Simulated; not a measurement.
# Si16Pt16, PBE: a self-consistent calculation at fixed positions

Program: an electronic-structure code (development build), plane waves with its own PAW datasets. The cell is a slab in vacuum. It was generated, and needn't be a real material.

## Input

Lengths are in Å, energies in eV and positions fractional. Keys for the starting density, mixing and convergence are left out.

```yaml
crystal:
  lattice:
    - [5.577049, 0.0, 0.0]
    - [-0.004469, -5.891345, 0.0]
    - [0.0, 0.0, 29.59959063]
  atoms:
    - { symbol: Si, position: [0.198198, 0.582118, 0.34523235] }
    - { symbol: Si, position: [0.173263, 0.593724, 0.47054355] }
    - { symbol: Si, position: [0.16889, 0.57139, 0.58925997] }
    - { symbol: Si, position: [0.168638, 0.589924, 0.71004955] }
    - { symbol: Si, position: [0.814373, 0.403979, 0.28716613] }
    - { symbol: Si, position: [0.805622, 0.418797, 0.41018599] }
    - { symbol: Si, position: [0.836428, 0.41127, 0.53189673] }
    - { symbol: Si, position: [0.823631, 0.398373, 0.649307] }
    - { symbol: Si, position: [0.329805, 0.094057, 0.28813644] }
    - { symbol: Si, position: [0.33671, 0.096162, 0.40920005] }
    - { symbol: Si, position: [0.31535, 0.091015, 0.53246267] }
    - { symbol: Si, position: [0.310072, 0.074059, 0.64606025] }
    - { symbol: Si, position: [0.707037, 0.922171, 0.35395166] }
    - { symbol: Si, position: [0.671875, 0.925016, 0.4660815] }
    - { symbol: Si, position: [0.658844, 0.920502, 0.58732012] }
    - { symbol: Si, position: [0.684344, 0.906808, 0.71215473] }
    - { symbol: Pt, position: [0.025283, 0.185585, 0.34763688] }
    - { symbol: Pt, position: [0.989543, 0.192902, 0.47364137] }
    - { symbol: Pt, position: [0.01532, 0.195717, 0.58526111] }
    - { symbol: Pt, position: [0.987367, 0.183572, 0.71283387] }
    - { symbol: Pt, position: [0.022466, 0.818919, 0.29053278] }
    - { symbol: Pt, position: [0.993531, 0.808585, 0.40618638] }
    - { symbol: Pt, position: [0.00528, 0.792959, 0.52995538] }
    - { symbol: Pt, position: [0.977572, 0.819643, 0.6493219] }
    - { symbol: Pt, position: [0.512796, 0.661784, 0.29196924] }
    - { symbol: Pt, position: [0.504282, 0.698365, 0.41141321] }
    - { symbol: Pt, position: [0.496529, 0.681196, 0.52487451] }
    - { symbol: Pt, position: [0.510069, 0.702195, 0.64961753] }
    - { symbol: Pt, position: [0.491289, 0.324665, 0.3453299] }
    - { symbol: Pt, position: [0.501599, 0.320239, 0.46911975] }
    - { symbol: Pt, position: [0.502036, 0.299965, 0.59294236] }
    - { symbol: Pt, position: [0.508395, 0.316866, 0.70930638] }
kpoints:
  mp_grid: { grid: [3, 3, 1], shift: [0.0, 0.5, 0.0] }
magnetization:
  spin_polarized: false
scf:
  occupations: { method: fermi_dirac }
  lower_state_search: "off"
hamiltonian:
  pseudopotentials: { kind: paw }
  xc: pbe
efield:
  axis: 3
  dipole_correction: true
basis:
  ecutwfc: 420
```

## Result

- Free energy: -210552.1712 eV per cell, -6579.7554 eV per atom (its zero depends on the PAW datasets)
- Energy extrapolated to zero smearing: -210551.9825 eV per cell
- Valence electrons: 352
- k-points at the start of the run: 5
- Spin: not polarised

Electrons near each atom are the smooth valence density's integral over a sphere (radii in Å: Si 1.40, Pt 1.40). The spheres may overlap, only waves up to 11 Å⁻¹ are summed, and the values aren't ionic charges.

| Atom | Electrons |
|---|---|
| Si 1 | 4.06 |
| Si 2 | 3.89 |
| Si 3 | 3.81 |
| Si 4 | 3.21 |
| Si 5 | 3.44 |
| Si 6 | 3.69 |
| Si 7 | 4.08 |
| Si 8 | 3.68 |
| Si 9 | 3.45 |
| Si 10 | 3.70 |
| Si 11 | 3.84 |
| Si 12 | 3.81 |
| Si 13 | 3.82 |
| Si 14 | 3.90 |
| Si 15 | 3.77 |
| Si 16 | 3.43 |
| Pt 17 | 17.36 |
| Pt 18 | 17.33 |
| Pt 19 | 17.54 |
| Pt 20 | 17.03 |
| Pt 21 | 17.09 |
| Pt 22 | 17.34 |
| Pt 23 | 17.40 |
| Pt 24 | 17.30 |
| Pt 25 | 17.18 |
| Pt 26 | 17.43 |
| Pt 27 | 17.30 |
| Pt 28 | 17.32 |
| Pt 29 | 17.53 |
| Pt 30 | 17.38 |
| Pt 31 | 17.44 |
| Pt 32 | 16.97 |

Long-wave Fourier components of the smooth valence density, as its integral over the cell times exp(-iG·r), in electrons:

| h k l | d, Å | Re | Im |
|---|---|---|---|
| 0 0 1 | 29.600 | -232 | -1.22 |
| 0 0 2 | 14.800 | 13.7 | 1.08 |
| 0 0 3 | 9.867 | 74.7 | 1.48 |
| 0 0 4 | 7.400 | -10.7 | -4.43 |
| 0 0 5 | 5.920 | -48.5 | 3.27 |
| 0 1 0 | 5.891 | -2.97 | -0.89 |
| 0 1 1 | 5.778 | 27.9 | 3.08 |
| 0 1 -1 | 5.778 | -23.5 | -4.42 |
| 1 0 0 | 5.577 | -0.51 | 1.20 |
| 1 0 1 | 5.481 | -5.75 | 0.51 |
| 1 0 -1 | 5.481 | 6.75 | -1.17 |
| 0 1 2 | 5.474 | -7.17 | -0.84 |
| 0 1 -2 | 5.474 | 4.59 | 4.97 |
| 1 0 2 | 5.219 | 4.22 | -1.80 |

This state isn't known to be the ground state.
